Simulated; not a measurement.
# RhBaO2, r2SCAN: a self-consistent calculation at fixed positions

Program: an electronic-structure code (development build), plane waves with its own PAW datasets. The cell is a known structure type with other elements put in, at an estimated volume. It was generated, and needn't be a real material.

## Input

Lengths are in Å, energies in eV and positions fractional. Keys for the starting density, mixing and convergence are left out.

```yaml
crystal:
  lattice:
    - [3.539677, 0.0, 0.0]
    - [-1.769838, 3.065454, 0.0]
    - [-1.769838, 1.021818, 5.586911]
  atoms:
    - { symbol: Rh, position: [0.0, 0.0, 0.0] }
    - { symbol: Ba, position: [0.5, 0.5, 0.5] }
    - { symbol: O, position: [0.25, 0.75, 0.75] }
    - { symbol: O, position: [0.75, 0.25, 0.25] }
kpoints:
  mp_grid: { grid: [6, 6, 3], shift: [0.5, 0.5, 0.5] }
magnetization:
  spin_polarized: false
scf:
  occupations: { method: cold, width: 0.0111 }
  lower_state_search: "off"
hamiltonian:
  pseudopotentials: { kind: paw }
  xc: r2scan
basis:
  ecutwfc: 500
```

## Result

- Free energy: -13515.6415 eV per cell, -3378.9104 eV per atom (its zero depends on the PAW datasets)
- Energy extrapolated to zero smearing: -13515.6415 eV per cell
- Valence electrons: 39
- k-points at the start of the run: 33
- Spin: not polarised

Electrons near each atom are the smooth valence density's integral over a sphere (radii in Å: Rh 1.40, Ba 1.40, O 0.95). The spheres may overlap, only waves up to 11 Å⁻¹ are summed, and the values aren't ionic charges.

| Atom | Electrons |
|---|---|
| Rh 1 | 15.67 |
| Ba 2 | 7.62 |
| O 3 | 5.59 |
| O 4 | 5.59 |

Long-wave Fourier components of the smooth valence density, as its integral over the cell times exp(-iG·r), in electrons:

| h k l | d, Å | Re | Im |
|---|---|---|---|
| 0 0 1 | 5.587 | 7.56 | 0.00 |
| 0 1 0 | 3.015 | 7.19 | 0.00 |
| 1 0 0 | 3.015 | 7.19 | 0.00 |
| 1 -1 -1 | 3.015 | 7.19 | 0.00 |
| 1 0 -1 | 2.879 | 4.76 | 0.00 |
| 0 1 1 | 2.879 | 4.76 | 0.00 |
| 1 -1 0 | 2.879 | 4.76 | 0.00 |
| 0 0 2 | 2.793 | 4.45 | 0.00 |
| 1 0 1 | 2.474 | 18.8 | 0.00 |
| 0 1 -1 | 2.474 | 18.8 | 0.00 |
| 1 -1 -2 | 2.474 | 18.8 | 0.00 |
| 1 0 -2 | 2.262 | 6.43 | 0.00 |
| 1 -1 1 | 2.262 | 6.43 | 0.00 |
| 0 1 2 | 2.262 | 6.43 | 0.00 |

This state isn't known to be the ground state.
